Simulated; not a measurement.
# CuBr2Ca2O2, PBE: a self-consistent calculation at fixed positions

Program: an electronic-structure code (development build), plane waves with its own PAW datasets. The cell is a known structure type with other elements put in, at an estimated volume. It was generated, and needn't be a real material.

## Input

Lengths are in Å, energies in eV and positions fractional. Keys for the starting density, mixing and convergence are left out.

```yaml
crystal:
  lattice:
    - [0.0, 3.961719, 0.0]
    - [3.961719, 0.0, 0.0]
    - [1.980859, 1.980859, -7.698159]
  atoms:
    - { symbol: Cu, position: [0.5, 0.5, 0.0] }
    - { symbol: Br, position: [0.31738, 0.31738, 0.36524] }
    - { symbol: Br, position: [0.68262, 0.68262, 0.63476] }
    - { symbol: Ca, position: [0.10434, 0.10434, 0.79132] }
    - { symbol: Ca, position: [0.89566, 0.89566, 0.20868] }
    - { symbol: O, position: [0.5, 0.0, 0.0] }
    - { symbol: O, position: [0.0, 0.5, 0.0] }
kpoints:
  mp_grid: { grid: [5, 5, 3], shift: [0.0, 0.0, 0.0] }
magnetization:
  spin_polarized: false
scf:
  occupations: { method: fermi_dirac }
  lower_state_search: "off"
hamiltonian:
  pseudopotentials: { kind: paw }
  xc: pbe
basis:
  ecutwfc: 420
```

## Result

- Free energy: -16968.1603 eV per cell, -2424.0229 eV per atom (its zero depends on the PAW datasets)
- Energy extrapolated to zero smearing: -16968.1488 eV per cell
- Valence electrons: 65
- k-points at the start of the run: 24
- Spin: not polarised

Electrons near each atom are the smooth valence density's integral over a sphere (radii in Å: Cu 1.40, Br 1.40, Ca 1.40, O 0.95). The spheres may overlap, only waves up to 11 Å⁻¹ are summed, and the values aren't ionic charges.

| Atom | Electrons |
|---|---|
| Cu 1 | 18.98 |
| Br 2 | 6.17 |
| Br 3 | 6.17 |
| Ca 4 | 8.47 |
| Ca 5 | 8.47 |
| O 6 | 5.65 |
| O 7 | 5.65 |

Long-wave Fourier components of the smooth valence density, as its integral over the cell times exp(-iG·r), in electrons:

| h k l | d, Å | Re | Im |
|---|---|---|---|
| 0 0 1 | 7.698 | 26.1 | 0.00 |
| 0 0 2 | 3.849 | 13.5 | 0.00 |
| 0 1 0 | 3.837 | -8.64 | 0.00 |
| 0 1 1 | 3.837 | -8.64 | 0.00 |
| 1 0 0 | 3.837 | -8.64 | 0.00 |
| 1 0 1 | 3.837 | -8.64 | 0.00 |
| 0 1 2 | 3.136 | -13.2 | 0.00 |
| 0 1 -1 | 3.136 | -13.2 | 0.00 |
| 1 0 2 | 3.136 | -13.2 | 0.00 |
| 1 0 -1 | 3.136 | -13.2 | 0.00 |
| 1 1 1 | 2.801 | 21.0 | 0.00 |
| 1 -1 0 | 2.801 | 21.0 | 0.00 |
| 1 1 0 | 2.632 | 5.11 | 0.00 |
| 1 1 2 | 2.632 | 5.11 | 0.00 |

This state isn't known to be the ground state.
